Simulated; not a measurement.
# NaCoZr2As11, r2SCAN: a self-consistent calculation at fixed positions

Program: an electronic-structure code (development build), plane waves with its own PAW datasets. The cell is a known structure type with other elements put in, at an estimated volume. It was generated, and needn't be a real material.

## Input

Lengths are in Å, energies in eV and positions fractional. Keys for the starting density, mixing and convergence are left out.

```yaml
crystal:
  lattice:
    - [5.392845, 3.998236, 0.0]
    - [5.392845, -3.998236, 0.0]
    - [4.079263, 0.0, -8.268293]
  atoms:
    - { symbol: Na, position: [0.0, 0.0, 0.0] }
    - { symbol: Co, position: [0.0, 0.0, 0.5] }
    - { symbol: Zr, position: [0.5049, 0.5049, 0.76426] }
    - { symbol: Zr, position: [0.4951, 0.4951, 0.23574] }
    - { symbol: As, position: [0.5, 0.5, 0.5] }
    - { symbol: As, position: [0.3292, 0.6708, 0.0] }
    - { symbol: As, position: [0.6708, 0.3292, 0.0] }
    - { symbol: As, position: [0.2479, 0.2479, 0.3506] }
    - { symbol: As, position: [0.7521, 0.7521, 0.6494] }
    - { symbol: As, position: [0.2668, 0.2668, 0.8905] }
    - { symbol: As, position: [0.7332, 0.7332, 0.1095] }
    - { symbol: As, position: [0.222, 0.8088, 0.6876] }
    - { symbol: As, position: [0.1912, 0.778, 0.3124] }
    - { symbol: As, position: [0.778, 0.1912, 0.3124] }
    - { symbol: As, position: [0.8088, 0.222, 0.6876] }
kpoints:
  mp_grid: { grid: [3, 3, 2], shift: [0.5, 0.5, 0.0] }
magnetization:
  spin_polarized: false
scf:
  occupations: { method: fermi_dirac }
  lower_state_search: "off"
hamiltonian:
  pseudopotentials: { kind: paw }
  xc: r2scan
basis:
  ecutwfc: 500
```

## Result

- Free energy: -68511.2238 eV per cell, -4567.4149 eV per atom (its zero depends on the PAW datasets)
- Energy extrapolated to zero smearing: -68511.0520 eV per cell
- Valence electrons: 215
- k-points at the start of the run: 8
- Spin: not polarised

Electrons near each atom are the smooth valence density's integral over a sphere (radii in Å: Na 1.40, Co 1.39, Zr 1.40, As 1.40). The spheres may overlap, only waves up to 11 Å⁻¹ are summed, and the values aren't ionic charges.

| Atom | Electrons |
|---|---|
| Na 1 | 8.58 |
| Co 2 | 16.87 |
| Zr 3 | 10.99 |
| Zr 4 | 10.99 |
| As 5 | 14.07 |
| As 6 | 14.06 |
| As 7 | 14.06 |
| As 8 | 13.92 |
| As 9 | 13.92 |
| As 10 | 14.00 |
| As 11 | 14.00 |
| As 12 | 13.94 |
| As 13 | 13.94 |
| As 14 | 13.94 |
| As 15 | 13.94 |

Long-wave Fourier components of the smooth valence density, as its integral over the cell times exp(-iG·r), in electrons:

| h k l | d, Å | Re | Im |
|---|---|---|---|
| 0 0 1 | 8.268 | -8.10 | 0.00 |
| 0 1 0 | 6.163 | -10.4 | 0.00 |
| 1 0 0 | 6.163 | -10.4 | 0.00 |
| 0 1 1 | 5.784 | -20.3 | 0.00 |
| 1 0 1 | 5.784 | -20.3 | 0.00 |
| 1 1 1 | 5.326 | -10.2 | 0.00 |
| 1 1 0 | 4.836 | 77.7 | 0.00 |
| 0 1 -1 | 4.385 | -11.6 | 0.00 |
| 1 0 -1 | 4.385 | -11.6 | 0.00 |
| 1 1 2 | 4.188 | 0.49 | 0.00 |
| 0 0 2 | 4.134 | 5.30 | 0.00 |
| 1 -1 0 | 3.998 | 43.1 | 0.00 |
| 1 0 2 | 3.993 | 49.0 | 0.00 |
| 0 1 2 | 3.993 | 49.0 | 0.00 |

This state isn't known to be the ground state.
